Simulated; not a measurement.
# Se6B2Tl2, PBE: a self-consistent calculation at fixed positions

Program: an electronic-structure code (development build), plane waves with its own PAW datasets. The cell is strained, with displaced atoms. It was generated, and needn't be a real material.

## Input

Lengths are in Å, energies in eV and positions fractional. Keys for the starting density, mixing and convergence are left out.

```yaml
crystal:
  lattice:
    - [-2.689468, -0.0963, 6.394156]
    - [6.044219, -0.055429, 0.096451]
    - [1.622951, 5.943936, 3.130521]
  atoms:
    - { symbol: Se, position: [0.096226, 0.090012, 0.869735] }
    - { symbol: Se, position: [0.960475, 0.497324, 0.134345] }
    - { symbol: B, position: [0.734913, 0.80211, 0.054607] }
    - { symbol: B, position: [0.759672, 0.366231, 0.966904] }
    - { symbol: Se, position: [0.498419, 0.941841, 0.113804] }
    - { symbol: Se, position: [0.599636, 0.539459, 0.911571] }
    - { symbol: Se, position: [0.665206, 0.551633, 0.356395] }
    - { symbol: Se, position: [0.007136, 0.390037, 0.669796] }
    - { symbol: Tl, position: [0.098127, 0.096164, 0.349379] }
    - { symbol: Tl, position: [0.477953, 0.934143, 0.659585] }
kpoints:
  mp_grid: { grid: [3, 4, 3], shift: [0.0, 0.5, 0.5] }
magnetization:
  spin_polarized: false
scf:
  occupations: { method: fermi_dirac, width: 0.0257 }
  lower_state_search: "off"
hamiltonian:
  pseudopotentials: { kind: paw }
  xc: pbe
basis:
  ecutwfc: 420
```

## Result

- Free energy: -56015.8187 eV per cell, -5601.5819 eV per atom (its zero depends on the PAW datasets)
- Energy extrapolated to zero smearing: -56015.8187 eV per cell
- Valence electrons: 128
- k-points at the start of the run: 18
- Spin: not polarised

Electrons near each atom are the smooth valence density's integral over a sphere (radii in Å: Se 1.40, B 1.15, Tl 1.40). The spheres may overlap, only waves up to 11 Å⁻¹ are summed, and the values aren't ionic charges.

| Atom | Electrons |
|---|---|
| Se 1 | 15.02 |
| Se 2 | 15.09 |
| B 3 | 2.83 |
| B 4 | 2.99 |
| Se 5 | 15.10 |
| Se 6 | 15.35 |
| Se 7 | 15.13 |
| Se 8 | 15.00 |
| Tl 9 | 11.16 |
| Tl 10 | 11.17 |

Long-wave Fourier components of the smooth valence density, as its integral over the cell times exp(-iG·r), in electrons:

| h k l | d, Å | Re | Im |
|---|---|---|---|
| 0 0 1 | 6.016 | 19.0 | -0.77 |
| 1 0 0 | 5.764 | 4.69 | 12.3 |
| 1 0 1 | 5.586 | 5.35 | 9.19 |
| 1 -1 0 | 5.325 | 1.11 | -1.59 |
| 0 1 0 | 5.144 | -9.33 | -4.89 |
| 0 1 1 | 5.022 | 10.4 | 9.05 |
| 1 -1 -1 | 3.990 | 11.6 | -5.04 |
| 1 -1 1 | 3.985 | -12.2 | -1.99 |
| 1 1 1 | 3.611 | 1.01 | 1.75 |
| 1 0 -1 | 3.462 | -13.6 | -1.13 |
| 1 0 2 | 3.347 | -14.8 | 4.28 |
| 0 1 -1 | 3.311 | -8.69 | -0.39 |
| 2 -1 0 | 3.280 | 11.2 | 7.70 |
| 2 -1 1 | 3.245 | -9.08 | -13.8 |

This state isn't known to be the ground state.
